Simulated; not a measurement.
# Hg2In3S8, PBE: a self-consistent calculation at fixed positions

Program: an electronic-structure code (development build), plane waves with its own PAW datasets. The cell is a crystal's, with a point defect. It was generated, and needn't be a real material.

## Input

Lengths are in Å, energies in eV and positions fractional. Keys for the starting density, mixing and convergence are left out.

```yaml
crystal:
  lattice:
    - [-0.000632, 5.311763, 5.294995]
    - [5.355589, -0.026511, 5.320874]
    - [5.316201, 5.298254, 0.012877]
  atoms:
    - { symbol: Hg, position: [0.999637, 0.003686, 0.001715] }
    - { symbol: Hg, position: [0.25635, 0.25157, 0.244659] }
    - { symbol: In, position: [0.12314, 0.632521, 0.622089] }
    - { symbol: In, position: [0.621024, 0.618954, 0.124273] }
    - { symbol: In, position: [0.617788, 0.129392, 0.623966] }
    - { symbol: S, position: [0.384913, 0.385011, 0.39857] }
    - { symbol: S, position: [0.413302, 0.863105, 0.865965] }
    - { symbol: S, position: [0.37687, 0.38764, 0.841574] }
    - { symbol: S, position: [0.859755, 0.413123, 0.860814] }
    - { symbol: S, position: [0.827819, 0.39216, 0.398255] }
    - { symbol: S, position: [0.858566, 0.861291, 0.861526] }
    - { symbol: S, position: [0.39014, 0.834258, 0.382125] }
    - { symbol: S, position: [0.856833, 0.86067, 0.41777] }
kpoints:
  mp_grid: { grid: [3, 3, 3], shift: [0.5, 0.5, 0.0] }
magnetization:
  spin_polarized: false
scf:
  occupations: { method: fermi_dirac, width: 0.044 }
  lower_state_search: "off"
hamiltonian:
  pseudopotentials: { kind: paw }
  xc: pbe
total_charge: -1
basis:
  ecutwfc: 420
```

## Result

- Free energy: -51630.5097 eV per cell, -3971.5777 eV per atom (its zero depends on the PAW datasets)
- Energy extrapolated to zero smearing: -51630.4653 eV per cell
- Valence electrons: 128
- k-points at the start of the run: 14
- Spin: not polarised

Electrons near each atom are the smooth valence density's integral over a sphere (radii in Å: Hg 1.40, In 1.40, S 1.32). The spheres may overlap, only waves up to 11 Å⁻¹ are summed, and the values aren't ionic charges.

| Atom | Electrons |
|---|---|
| Hg 1 | 18.61 |
| Hg 2 | 18.61 |
| In 3 | 11.65 |
| In 4 | 11.65 |
| In 5 | 11.66 |
| S 6 | 5.50 |
| S 7 | 5.34 |
| S 8 | 5.34 |
| S 9 | 5.31 |
| S 10 | 5.28 |
| S 11 | 5.44 |
| S 12 | 5.32 |
| S 13 | 5.32 |

Long-wave Fourier components of the smooth valence density, as its integral over the cell times exp(-iG·r), in electrons:

| h k l | d, Å | Re | Im |
|---|---|---|---|
| 0 1 0 | 6.177 | 5.95 | -6.83 |
| 1 0 0 | 6.137 | 4.97 | -6.67 |
| 1 1 1 | 6.136 | -8.63 | -10.6 |
| 0 0 1 | 6.116 | 6.62 | -6.31 |
| 0 1 1 | 5.336 | 0.26 | 9.32 |
| 1 0 1 | 5.318 | -0.13 | 10.3 |
| 1 1 0 | 5.301 | 0.24 | 10.9 |
| 1 -1 0 | 3.781 | 21.2 | -1.20 |
| 1 2 1 | 3.775 | 38.6 | -1.26 |
| 0 1 -1 | 3.759 | 20.9 | -1.02 |
| 1 1 2 | 3.753 | 38.7 | -0.67 |
| 2 1 1 | 3.750 | 38.5 | 0.92 |
| 1 0 -1 | 3.747 | 21.0 | -1.47 |
| 0 2 1 | 3.229 | 18.9 | 16.3 |

This state isn't known to be the ground state.
